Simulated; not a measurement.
# Ti4Cd4, a composed functional: a self-consistent calculation at fixed positions

Program: an electronic-structure code (development build), plane waves with its own PAW datasets. The cell is strained, with displaced atoms. It was generated, and needn't be a real material.

## Input

Lengths are in Å, energies in eV and positions fractional. Keys for the starting density, mixing and convergence are left out.

```yaml
crystal:
  lattice:
    - [5.803915, 0.218258, 0.003083]
    - [0.109129, 2.809315, -0.012009]
    - [0.004754, -0.037027, 9.125951]
  atoms:
    - { symbol: Ti, position: [0.991194, 0.487016, 0.6032] }
    - { symbol: Ti, position: [0.503464, 0.498021, 0.608398] }
    - { symbol: Ti, position: [0.23611, 0.011562, 0.377431] }
    - { symbol: Ti, position: [0.751536, 0.001781, 0.383006] }
    - { symbol: Cd, position: [0.988086, 0.488492, 0.129476] }
    - { symbol: Cd, position: [0.498362, 0.513056, 0.125843] }
    - { symbol: Cd, position: [0.247306, 0.006136, 0.874694] }
    - { symbol: Cd, position: [0.756938, 0.984244, 0.873597] }
kpoints:
  mp_grid: { grid: [3, 6, 2], shift: [0.5, 0.5, 0.5] }
magnetization:
  spin_polarized: false
scf:
  occupations: { method: fermi_dirac }
  lower_state_search: "off"
hamiltonian:
  pseudopotentials: { kind: paw }
  xc:
    exchange: { pbe: { weight: 1.0, kappa: 0.479, mu: 0.1042 } }
    correlation: lda
basis:
  ecutwfc: 420
```

## Result

- Free energy: -42782.5267 eV per cell, -5347.8158 eV per atom (its zero depends on the PAW datasets)
- Energy extrapolated to zero smearing: -42782.4302 eV per cell
- Valence electrons: 128
- k-points at the start of the run: 18
- Spin: not polarised

Electrons near each atom are the smooth valence density's integral over a sphere (radii in Å: Ti 1.40, Cd 1.40). The spheres may overlap, only waves up to 11 Å⁻¹ are summed, and the values aren't ionic charges.

| Atom | Electrons |
|---|---|
| Ti 1 | 10.90 |
| Ti 2 | 10.84 |
| Ti 3 | 10.88 |
| Ti 4 | 10.93 |
| Cd 5 | 18.94 |
| Cd 6 | 18.92 |
| Cd 7 | 18.88 |
| Cd 8 | 18.90 |

Long-wave Fourier components of the smooth valence density, as its integral over the cell times exp(-iG·r), in electrons:

| h k l | d, Å | Re | Im |
|---|---|---|---|
| 0 0 1 | 9.126 | 19.0 | -1.81 |
| 1 0 0 | 5.791 | 2.02 | 1.97 |
| 1 0 1 | 4.893 | -0.42 | -0.63 |
| 1 0 -1 | 4.886 | -0.51 | 0.21 |
| 0 0 2 | 4.563 | 4.47 | 0.56 |
| 1 0 2 | 3.587 | 1.48 | 2.41 |
| 1 0 -2 | 3.581 | -1.74 | -1.44 |
| 0 0 3 | 3.042 | -24.6 | 2.70 |
| 2 0 0 | 2.896 | -0.05 | 2.32 |
| 0 1 0 | 2.803 | 0.03 | -0.32 |
| 2 0 1 | 2.761 | -0.99 | -16.3 |
| 2 0 -1 | 2.759 | -1.15 | 21.0 |
| 1 0 3 | 2.695 | -0.58 | -0.19 |
| 1 0 -3 | 2.691 | -1.95 | -2.07 |

This state isn't known to be the ground state.
